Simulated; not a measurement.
# O6Hg2Cs4, a composed functional: a self-consistent calculation at fixed positions

Program: an electronic-structure code (development build), plane waves with its own PAW datasets. The cell is a known structure type with other elements put in, then strained and with its atoms displaced. It was generated, and needn't be a real material.

## Input

Lengths are in Å, energies in eV and positions fractional. Keys for the starting density, mixing and convergence are left out.

```yaml
crystal:
  lattice:
    - [5.70038, 3.843952, -0.008954]
    - [5.691024, -3.830055, 0.01119]
    - [-0.001253, 0.016766, -6.378917]
  atoms:
    - { symbol: O, position: [0.150754, 0.091792, 0.996745] }
    - { symbol: O, position: [0.837397, 0.866363, 0.501591] }
    - { symbol: O, position: [0.905951, 0.855933, 0.965506] }
    - { symbol: O, position: [0.121251, 0.128413, 0.480825] }
    - { symbol: Hg, position: [0.093031, 0.935809, 0.746644] }
    - { symbol: Hg, position: [0.926136, 0.093556, 0.260335] }
    - { symbol: Cs, position: [0.465239, 0.147013, 0.749981] }
    - { symbol: Cs, position: [0.534511, 0.829882, 0.227371] }
    - { symbol: Cs, position: [0.774484, 0.522024, 0.732453] }
    - { symbol: Cs, position: [0.165711, 0.499213, 0.25509] }
    - { symbol: O, position: [0.342005, 0.6435, 0.805345] }
    - { symbol: O, position: [0.649217, 0.339925, 0.347174] }
kpoints:
  mp_grid: { grid: [3, 3, 3], shift: [0.5, 0.5, 0.0] }
magnetization:
  spin_polarized: false
scf:
  occupations: { method: methfessel_paxton, width: 0.1766 }
  lower_state_search: "off"
hamiltonian:
  pseudopotentials: { kind: paw }
  xc: { exchange: slater, correlation: lda }
basis:
  ecutwfc: 420
```

## Result

- Free energy: -52386.4964 eV per cell, -4365.5414 eV per atom (its zero depends on the PAW datasets)
- Energy extrapolated to zero smearing: -52386.4967 eV per cell
- Valence electrons: 112
- k-points at the start of the run: 14
- Spin: not polarised

Electrons near each atom are the smooth valence density's integral over a sphere (radii in Å: O 0.95, Hg 1.40, Cs 1.40). The spheres may overlap, only waves up to 11 Å⁻¹ are summed, and the values aren't ionic charges.

| Atom | Electrons |
|---|---|
| O 1 | 5.49 |
| O 2 | 5.38 |
| O 3 | 5.41 |
| O 4 | 5.51 |
| Hg 5 | 18.73 |
| Hg 6 | 18.68 |
| Cs 7 | 6.69 |
| Cs 8 | 6.68 |
| Cs 9 | 6.68 |
| Cs 10 | 6.67 |
| O 11 | 5.40 |
| O 12 | 5.41 |

Long-wave Fourier components of the smooth valence density, as its integral over the cell times exp(-iG·r), in electrons:

| h k l | d, Å | Re | Im |
|---|---|---|---|
| 0 0 1 | 6.379 | -2.99 | 1.50 |
| 1 0 0 | 6.372 | 30.4 | -1.65 |
| 0 1 0 | 6.357 | 34.2 | -0.24 |
| 1 1 0 | 5.696 | 30.2 | -5.72 |
| 1 0 1 | 4.517 | 14.6 | -9.48 |
| 0 1 -1 | 4.513 | 16.9 | 4.42 |
| 1 0 -1 | 4.499 | -15.5 | -4.53 |
| 0 1 1 | 4.493 | -15.0 | 7.87 |
| 1 1 -1 | 4.249 | -1.75 | -1.09 |
| 1 1 1 | 4.248 | 0.49 | 1.08 |
| 1 -1 0 | 3.837 | 26.1 | -2.00 |
| 2 1 0 | 3.407 | 14.6 | -4.33 |
| 1 2 0 | 3.400 | 9.02 | -8.41 |
| 1 -1 1 | 3.296 | 27.4 | 2.72 |

This state isn't known to be the ground state.
